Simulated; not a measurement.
# SbSr2O, r2SCAN: a self-consistent calculation at fixed positions

Program: an electronic-structure code (development build), plane waves with its own PAW datasets. The cell is a known structure type with other elements put in, at an estimated volume. It was generated, and needn't be a real material.

## Input

Lengths are in Å, energies in eV and positions fractional. Keys for the starting density, mixing and convergence are left out.

```yaml
crystal:
  lattice:
    - [3.762221, 0.0, 0.0]
    - [-1.88111, 3.258183, 0.0]
    - [0.0, -2.172119, 7.219323]
  atoms:
    - { symbol: Sb, position: [0.0, 0.0, 0.0] }
    - { symbol: Sr, position: [0.22397, 0.44794, 0.67191] }
    - { symbol: Sr, position: [0.77603, 0.55206, 0.32809] }
    - { symbol: O, position: [0.5, 0.0, 0.5] }
kpoints:
  mp_grid: { grid: [6, 6, 3], shift: [0.0, 0.5, 0.0] }
magnetization:
  spin_polarized: false
scf:
  occupations: { method: fermi_dirac }
  lower_state_search: "off"
hamiltonian:
  pseudopotentials: { kind: paw }
  xc: r2scan
basis:
  ecutwfc: 500
```

## Result

- Free energy: -14182.1490 eV per cell, -3545.5372 eV per atom (its zero depends on the PAW datasets)
- Energy extrapolated to zero smearing: -14182.1324 eV per cell
- Valence electrons: 41
- k-points at the start of the run: 33
- Spin: not polarised

Electrons near each atom are the smooth valence density's integral over a sphere (radii in Å: Sb 1.40, Sr 1.40, O 0.95). The spheres may overlap, only waves up to 11 Å⁻¹ are summed, and the values aren't ionic charges.

| Atom | Electrons |
|---|---|
| Sb 1 | 13.21 |
| Sr 2 | 8.20 |
| Sr 3 | 8.20 |
| O 4 | 5.71 |

Long-wave Fourier components of the smooth valence density, as its integral over the cell times exp(-iG·r), in electrons:

| h k l | d, Å | Re | Im |
|---|---|---|---|
| 0 0 1 | 7.219 | -0.10 | 0.00 |
| 0 0 2 | 3.610 | 9.00 | 0.00 |
| 0 1 -1 | 3.222 | 6.27 | 0.00 |
| 1 0 0 | 3.222 | 6.27 | 0.00 |
| 1 -1 0 | 3.222 | 6.27 | 0.00 |
| 0 1 0 | 3.120 | 4.75 | 0.00 |
| 1 0 -1 | 3.120 | 4.75 | 0.00 |
| 1 -1 1 | 3.120 | 4.75 | 0.00 |
| 0 1 -2 | 2.792 | 19.5 | 0.00 |
| 1 0 1 | 2.792 | 19.5 | 0.00 |
| 1 -1 -1 | 2.792 | 19.5 | 0.00 |
| 0 1 1 | 2.604 | 9.29 | 0.00 |
| 1 0 -2 | 2.604 | 9.29 | 0.00 |
| 1 -1 2 | 2.604 | 9.29 | 0.00 |

This state isn't known to be the ground state.
